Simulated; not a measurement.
# PdIrO2, PBE: a self-consistent calculation at fixed positions

Program: an electronic-structure code (development build), plane waves with its own PAW datasets. The cell is a known structure type with other elements put in, at an estimated volume. It was generated, and needn't be a real material.

## Input

Lengths are in Å, energies in eV and positions fractional. Keys for the starting density, mixing and convergence are left out.

```yaml
crystal:
  lattice:
    - [1.458339, 2.525915, 0.0]
    - [-1.458339, 2.525915, 0.0]
    - [0.0, -1.683943, 6.110158]
  atoms:
    - { symbol: Pd, position: [0.0, 0.0, 0.0] }
    - { symbol: Ir, position: [0.5, 0.5, 0.5] }
    - { symbol: O, position: [0.11215, 0.11215, 0.33645] }
    - { symbol: O, position: [0.88785, 0.88785, 0.66355] }
kpoints:
  mp_grid: { grid: [7, 7, 3], shift: [0.5, 0.5, 0.0] }
magnetization:
  spin_polarized: false
scf:
  occupations: { method: methfessel_paxton, width: 0.0225 }
  lower_state_search: "off"
hamiltonian:
  pseudopotentials: { kind: paw }
  xc: pbe
basis:
  ecutwfc: 420
```

## Result

- Free energy: -20038.6712 eV per cell, -5009.6678 eV per atom (its zero depends on the PAW datasets)
- Energy extrapolated to zero smearing: -20038.6711 eV per cell
- Valence electrons: 47
- k-points at the start of the run: 44
- Spin: not polarised

Electrons near each atom are the smooth valence density's integral over a sphere (radii in Å: Pd 1.40, Ir 1.40, O 0.95). The spheres may overlap, only waves up to 11 Å⁻¹ are summed, and the values aren't ionic charges.

| Atom | Electrons |
|---|---|
| Pd 1 | 17.30 |
| Ir 2 | 17.14 |
| O 3 | 5.89 |
| O 4 | 5.89 |

Long-wave Fourier components of the smooth valence density, as its integral over the cell times exp(-iG·r), in electrons:

| h k l | d, Å | Re | Im |
|---|---|---|---|
| 0 0 1 | 6.110 | -4.34 | 0.00 |
| 0 0 2 | 3.055 | 17.8 | 0.00 |
| 0 1 0 | 2.502 | 7.46 | 0.00 |
| 1 0 0 | 2.502 | 7.46 | 0.00 |
| 1 1 -1 | 2.502 | 7.45 | 0.00 |
| 0 1 -1 | 2.435 | 18.6 | 0.00 |
| 1 0 -1 | 2.435 | 18.6 | 0.00 |
| 1 1 0 | 2.435 | 18.6 | 0.00 |
| 0 1 1 | 2.212 | 8.93 | 0.00 |
| 1 0 1 | 2.212 | 8.93 | 0.00 |
| 1 1 -2 | 2.212 | 8.91 | 0.00 |
| 0 1 -2 | 2.080 | -4.14 | 0.00 |
| 1 0 -2 | 2.080 | -4.14 | 0.00 |
| 1 1 1 | 2.080 | -4.16 | 0.00 |

This state isn't known to be the ground state.
